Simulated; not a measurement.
# O2C2NH7, BLYP: a self-consistent calculation at fixed positions

Program: an electronic-structure code (development build), plane waves with its own PAW datasets. The system is an isolated atom, molecule or cluster in a periodic box.

## Input

Lengths are in Å, energies in eV and positions fractional. Keys for the starting density, mixing and convergence are left out.

```yaml
crystal:
  lattice:
    - [10.500634, 0.0, 0.0]
    - [0.0, 11.958657, 0.0]
    - [0.0, 0.0, 10.062455]
  atoms:
    - { symbol: O, position: [0.571898212, 0.677968998, 0.428776438] }
    - { symbol: C, position: [0.568062014, 0.61165504, 0.539403713] }
    - { symbol: O, position: [0.600607385, 0.498560602, 0.519441172] }
    - { symbol: "N", position: [0.503572813, 0.446659123, 0.441842585] }
    - { symbol: C, position: [0.431863167, 0.384248592, 0.538150448] }
    - { symbol: H, position: [0.478419382, 0.670603662, 0.386946444] }
    - { symbol: H, position: [0.633254703, 0.639236893, 0.613505098] }
    - { symbol: H, position: [0.465565887, 0.609411429, 0.577432332] }
    - { symbol: H, position: [0.553588197, 0.402189495, 0.382715598] }
    - { symbol: H, position: [0.394619484, 0.452660656, 0.617284402] }
    - { symbol: H, position: [0.493533979, 0.322031002, 0.587917532] }
    - { symbol: H, position: [0.366745297, 0.340085923, 0.482724203] }
kpoints:
  mp_grid: { grid: [1, 1, 1], shift: [0.0, 0.0, 0.0] }
magnetization:
  spin_polarized: false
scf:
  occupations: { method: fermi_dirac }
  lower_state_search: "off"
hamiltonian:
  pseudopotentials: { kind: paw }
  xc: blyp
basis:
  ecutwfc: 420
```

## Result

- Free energy: -2136.2017 eV per cell, -178.0168 eV per atom (its zero depends on the PAW datasets)
- Energy extrapolated to zero smearing: -2136.2017 eV per cell
- Valence electrons: 32
- k-points at the start of the run: 1
- Spin: not polarised

Electrons near each atom are the smooth valence density's integral over a sphere (radii in Å: O 0.95, C 1.06, N 1.02, H 0.66). The spheres may overlap, only waves up to 11 Å⁻¹ are summed, and the values aren't ionic charges.

| Atom | Electrons |
|---|---|
| O 1 | 5.92 |
| C 2 | 5.07 |
| O 3 | 5.95 |
| N 4 | 5.58 |
| C 5 | 4.69 |
| H 6 | 0.82 |
| H 7 | 0.92 |
| H 8 | 0.85 |
| H 9 | 1.10 |
| H 10 | 0.76 |
| H 11 | 0.87 |
| H 12 | 0.96 |

Long-wave Fourier components of the smooth valence density, as its integral over the cell times exp(-iG·r), in electrons:

| h k l | d, Å | Re | Im |
|---|---|---|---|
| 0 1 0 | 11.959 | -23.4 | 3.29 |
| 1 0 0 | 10.501 | -27.5 | 5.62 |
| 0 0 1 | 10.062 | -28.4 | -0.87 |
| 1 1 0 | 7.891 | 14.8 | -6.99 |
| 1 -1 0 | 7.891 | 25.2 | -1.41 |
| 0 1 1 | 7.699 | 22.7 | -2.72 |
| 0 1 -1 | 7.699 | 19.1 | -2.65 |
| 1 0 1 | 7.265 | 25.2 | -3.97 |
| 1 0 -1 | 7.265 | 23.5 | -6.26 |
| 1 1 1 | 6.209 | -15.2 | 6.02 |
| 1 1 -1 | 6.209 | -11.4 | 6.45 |
| 1 -1 1 | 6.209 | -21.2 | 1.22 |
| 1 -1 -1 | 6.209 | -23.8 | 2.05 |
| 0 2 0 | 5.979 | 6.42 | -0.95 |

This state isn't known to be the ground state.
